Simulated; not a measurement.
# Se2NaCu, PBEsol +U: a self-consistent calculation at fixed positions

Program: an electronic-structure code (development build), plane waves with its own PAW datasets. The cell is a known structure type with other elements put in, then strained and with its atoms displaced. It was generated, and needn't be a real material.

## Input

Lengths are in Å, energies in eV and positions fractional. Keys for the starting density, mixing and convergence are left out.

```yaml
crystal:
  lattice:
    - [3.70031, 0.015422, -0.043784]
    - [-1.836799, 3.222033, -0.004205]
    - [-1.922872, 1.015758, 6.686881]
  atoms:
    - { symbol: Se, position: [0.032487, 0.010232, 0.012843] }
    - { symbol: Se, position: [0.135653, 0.868055, 0.39455] }
    - { symbol: Na, position: [0.760503, 0.273421, 0.232849] }
    - { symbol: Cu, position: [0.248581, 0.727649, 0.779823] }
kpoints:
  mp_grid: { grid: [6, 6, 3], shift: [0.0, 0.0, 0.0] }
magnetization:
  spin_polarized: true
  magnetic_field: 76.21
scf:
  occupations: { method: cold, width: 0.0139 }
hamiltonian:
  pseudopotentials: { kind: paw }
  xc: pbesol
  hubbard:
    projectors: atomic
    sites: [{ species: Cu, l: d, u: 3.67, j: 0.79 }]
basis:
  ecutwfc: 420
```

## Result

- Free energy: -18911.4536 eV per cell, -4727.8634 eV per atom (its zero depends on the PAW datasets)
- Energy extrapolated to zero smearing: -18911.4536 eV per cell
- Valence electrons: 60
- k-points at the start of the run: 56
- Spin: collinear
- Total spin moment of the cell: about 0.1 μB

Electrons near each atom are the smooth valence density's integral over a sphere (radii in Å: Se 1.40, Na 1.40, Cu 1.40). The spheres may overlap, only waves up to 11 Å⁻¹ are summed, and the values aren't ionic charges. The spin moments are the program's own, from other spheres that don't overlap.

| Atom | Electrons | Spin moment, μB |
|---|---|---|
| Se 1 | 15.04 | 0.03 |
| Se 2 | 15.06 | 0.03 |
| Na 3 | 9.04 | 0.00 |
| Cu 4 | 18.21 | 0.02 |

Eigenvalues of the Hubbard occupation matrices (spin up; spin down):

- Cu 4 3d: 0.98 0.98 0.99 1.00 1.00; 0.98 0.98 0.98 0.99 1.00

Long-wave Fourier components of the smooth valence density, as its integral over the cell times exp(-iG·r), in electrons:

| h k l | d, Å | Re | Im |
|---|---|---|---|
| 0 0 1 | 6.672 | 7.20 | -0.91 |
| 0 0 2 | 3.336 | -6.57 | 13.6 |
| 0 1 0 | 3.196 | 15.7 | 15.6 |
| 1 0 0 | 3.166 | 18.9 | -18.8 |
| 1 -1 -1 | 3.165 | 18.0 | 15.4 |
| 1 0 -1 | 3.092 | -10.7 | 7.96 |
| 0 1 1 | 3.059 | -11.3 | -11.6 |
| 1 -1 0 | 3.036 | -11.5 | -11.0 |
| 0 1 -1 | 2.733 | 19.5 | 1.41 |
| 1 -1 -2 | 2.711 | 19.8 | 1.40 |
| 1 0 1 | 2.674 | 19.6 | -3.16 |
| 1 0 -2 | 2.545 | -2.66 | -1.81 |
| 0 1 2 | 2.494 | 0.46 | -1.06 |
| 1 -1 1 | 2.484 | -1.09 | -0.64 |

This state isn't known to be the ground state.
